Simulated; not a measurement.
# Zr8Zn15, r2SCAN: a self-consistent calculation at fixed positions

Program: an electronic-structure code (development build), plane waves with its own PAW datasets. The cell is a crystal's, with a point defect. It was generated, and needn't be a real material.

## Input

Lengths are in Å, energies in eV and positions fractional. Keys for the starting density, mixing and convergence are left out.

```yaml
crystal:
  lattice:
    - [-7.362292, -0.145327, -0.209411]
    - [0.209411, -0.058335, 7.150314]
    - [3.931179, 7.38839, 3.621527]
  atoms:
    - { symbol: Zr, position: [0.972173, 0.987472, 0.998877] }
    - { symbol: Zr, position: [0.518763, 0.508959, 0.998253] }
    - { symbol: Zr, position: [0.751718, 0.734492, 0.496686] }
    - { symbol: Zr, position: [0.2401, 0.263868, 0.500176] }
    - { symbol: Zr, position: [0.883076, 0.165042, 0.233592] }
    - { symbol: Zr, position: [0.375521, 0.635986, 0.251514] }
    - { symbol: Zr, position: [0.62968, 0.87542, 0.745967] }
    - { symbol: Zr, position: [0.12589, 0.377027, 0.744813] }
    - { symbol: Zn, position: [0.687116, 0.318647, 0.635062] }
    - { symbol: Zn, position: [0.188387, 0.809413, 0.622203] }
    - { symbol: Zn, position: [0.92414, 0.553955, 0.124495] }
    - { symbol: Zn, position: [0.442377, 0.069673, 0.126978] }
    - { symbol: Zn, position: [0.828841, 0.437639, 0.885053] }
    - { symbol: Zn, position: [0.327003, 0.940456, 0.884806] }
    - { symbol: Zn, position: [0.570962, 0.186135, 0.375357] }
    - { symbol: Zn, position: [0.827972, 0.427806, 0.374755] }
    - { symbol: Zn, position: [0.327092, 0.936779, 0.371615] }
    - { symbol: Zn, position: [0.574507, 0.190695, 0.871795] }
    - { symbol: Zn, position: [0.060679, 0.70817, 0.865975] }
    - { symbol: Zn, position: [0.933216, 0.058498, 0.616009] }
    - { symbol: Zn, position: [0.436652, 0.564049, 0.636755] }
    - { symbol: Zn, position: [0.688758, 0.827029, 0.117004] }
    - { symbol: Zn, position: [0.192842, 0.314805, 0.128907] }
kpoints:
  mp_grid: { grid: [3, 3, 3], shift: [0.0, 0.0, 0.5] }
magnetization:
  spin_polarized: false
scf:
  occupations: { method: methfessel_paxton, width: 0.249 }
  lower_state_search: "off"
hamiltonian:
  pseudopotentials: { kind: paw }
  xc: r2scan
basis:
  ecutwfc: 500
```

## Result

- Free energy: -83449.5035 eV per cell, -3628.2393 eV per atom (its zero depends on the PAW datasets)
- Energy extrapolated to zero smearing: -83449.4859 eV per cell
- Valence electrons: 276
- k-points at the start of the run: 14
- Spin: not polarised

Electrons near each atom are the smooth valence density's integral over a sphere (radii in Å: Zr 1.40, Zn 1.40). The spheres may overlap, only waves up to 11 Å⁻¹ are summed, and the values aren't ionic charges.

| Atom | Electrons |
|---|---|
| Zr 1 | 10.03 |
| Zr 2 | 10.06 |
| Zr 3 | 10.01 |
| Zr 4 | 10.00 |
| Zr 5 | 10.12 |
| Zr 6 | 9.99 |
| Zr 7 | 10.05 |
| Zr 8 | 9.98 |
| Zn 9 | 11.60 |
| Zn 10 | 11.47 |
| Zn 11 | 11.73 |
| Zn 12 | 11.57 |
| Zn 13 | 11.71 |
| Zn 14 | 11.60 |
| Zn 15 | 11.59 |
| Zn 16 | 11.60 |
| Zn 17 | 11.51 |
| Zn 18 | 11.69 |
| Zn 19 | 11.57 |
| Zn 20 | 11.59 |
| Zn 21 | 11.60 |
| Zn 22 | 11.60 |
| Zn 23 | 11.57 |

Long-wave Fourier components of the smooth valence density, as its integral over the cell times exp(-iG·r), in electrons:

| h k l | d, Å | Re | Im |
|---|---|---|---|
| 0 0 1 | 7.340 | 9.47 | 7.97 |
| 1 0 -1 | 6.680 | 3.05 | -4.27 |
| 1 0 0 | 6.468 | -9.13 | 9.59 |
| 0 1 0 | 6.467 | 2.21 | -10.9 |
| 0 1 1 | 6.377 | -10.8 | 4.18 |
| 1 -1 -1 | 5.277 | -10.6 | -5.51 |
| 1 1 0 | 4.978 | -1.45 | -12.0 |
| 1 -1 -2 | 4.317 | -13.6 | 19.3 |
| 1 -1 0 | 4.253 | -21.3 | -12.7 |
| 1 1 -1 | 4.198 | -10.2 | -18.3 |
| 1 0 -2 | 4.151 | 5.60 | 13.3 |
| 0 1 -1 | 4.070 | 8.91 | 8.53 |
| 1 1 1 | 4.046 | -33.1 | 31.6 |
| 0 1 2 | 4.003 | 9.64 | 6.89 |

This state isn't known to be the ground state.
